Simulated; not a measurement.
# Ru5Nd, a composed functional: a self-consistent calculation at fixed positions

Program: an electronic-structure code (development build), plane waves with its own PAW datasets. The cell is a known structure type with other elements put in, then strained and with its atoms displaced. It was generated, and needn't be a real material.

## Input

Lengths are in Å, energies in eV and positions fractional. Keys for the starting density, mixing and convergence are left out.

```yaml
crystal:
  lattice:
    - [5.233687, 0.006025, -0.106063]
    - [-2.611625, 4.568051, 0.067843]
    - [-0.086301, 0.013916, 4.299885]
  atoms:
    - { symbol: Ru, position: [0.505851, 0.010044, 0.510139] }
    - { symbol: Ru, position: [0.483868, 0.486543, 0.503158] }
    - { symbol: Ru, position: [0.992724, 0.500358, 0.502828] }
    - { symbol: Ru, position: [0.334372, 0.677387, 0.985447] }
    - { symbol: Ru, position: [0.671615, 0.347784, 0.992553] }
    - { symbol: Nd, position: [0.995193, 0.993029, 0.010783] }
kpoints:
  mp_grid: { grid: [4, 4, 4], shift: [0.5, 0.0, 0.5] }
magnetization:
  spin_polarized: false
scf:
  occupations: { method: gaussian, width: 0.0263 }
  lower_state_search: "off"
hamiltonian:
  pseudopotentials: { kind: paw }
  xc: { exchange: slater, correlation: lda }
basis:
  ecutwfc: 420
```

## Result

- Free energy: -35932.5719 eV per cell, -5988.7620 eV per atom (its zero depends on the PAW datasets)
- Energy extrapolated to zero smearing: -35932.5694 eV per cell
- Valence electrons: 94
- k-points at the start of the run: 32
- Spin: not polarised

Electrons near each atom are the smooth valence density's integral over a sphere (radii in Å: Ru 1.40, Nd 1.40). The spheres may overlap, only waves up to 11 Å⁻¹ are summed, and the values aren't ionic charges.

| Atom | Electrons |
|---|---|
| Ru 1 | 15.33 |
| Ru 2 | 15.34 |
| Ru 3 | 15.34 |
| Ru 4 | 15.27 |
| Ru 5 | 15.31 |
| Nd 6 | 11.57 |

Long-wave Fourier components of the smooth valence density, as its integral over the cell times exp(-iG·r), in electrons:

| h k l | d, Å | Re | Im |
|---|---|---|---|
| 0 1 0 | 4.571 | -15.8 | -0.39 |
| 1 0 0 | 4.545 | -15.3 | 0.30 |
| 1 -1 0 | 4.535 | -15.5 | -1.63 |
| 0 0 1 | 4.297 | -3.04 | 2.33 |
| 1 -1 -1 | 3.181 | 7.29 | 1.68 |
| 1 0 -1 | 3.173 | 6.73 | 2.46 |
| 0 1 1 | 3.141 | 6.33 | 1.67 |
| 0 1 -1 | 3.121 | 6.99 | 3.43 |
| 1 0 1 | 3.074 | 7.19 | -1.19 |
| 1 -1 1 | 3.061 | 6.29 | -1.92 |
| 1 1 0 | 2.636 | 13.5 | 0.78 |
| 1 -2 0 | 2.630 | 13.5 | 2.25 |
| 2 -1 0 | 2.615 | 13.6 | -1.07 |
| 0 2 0 | 2.285 | 18.4 | 1.68 |

This state isn't known to be the ground state.
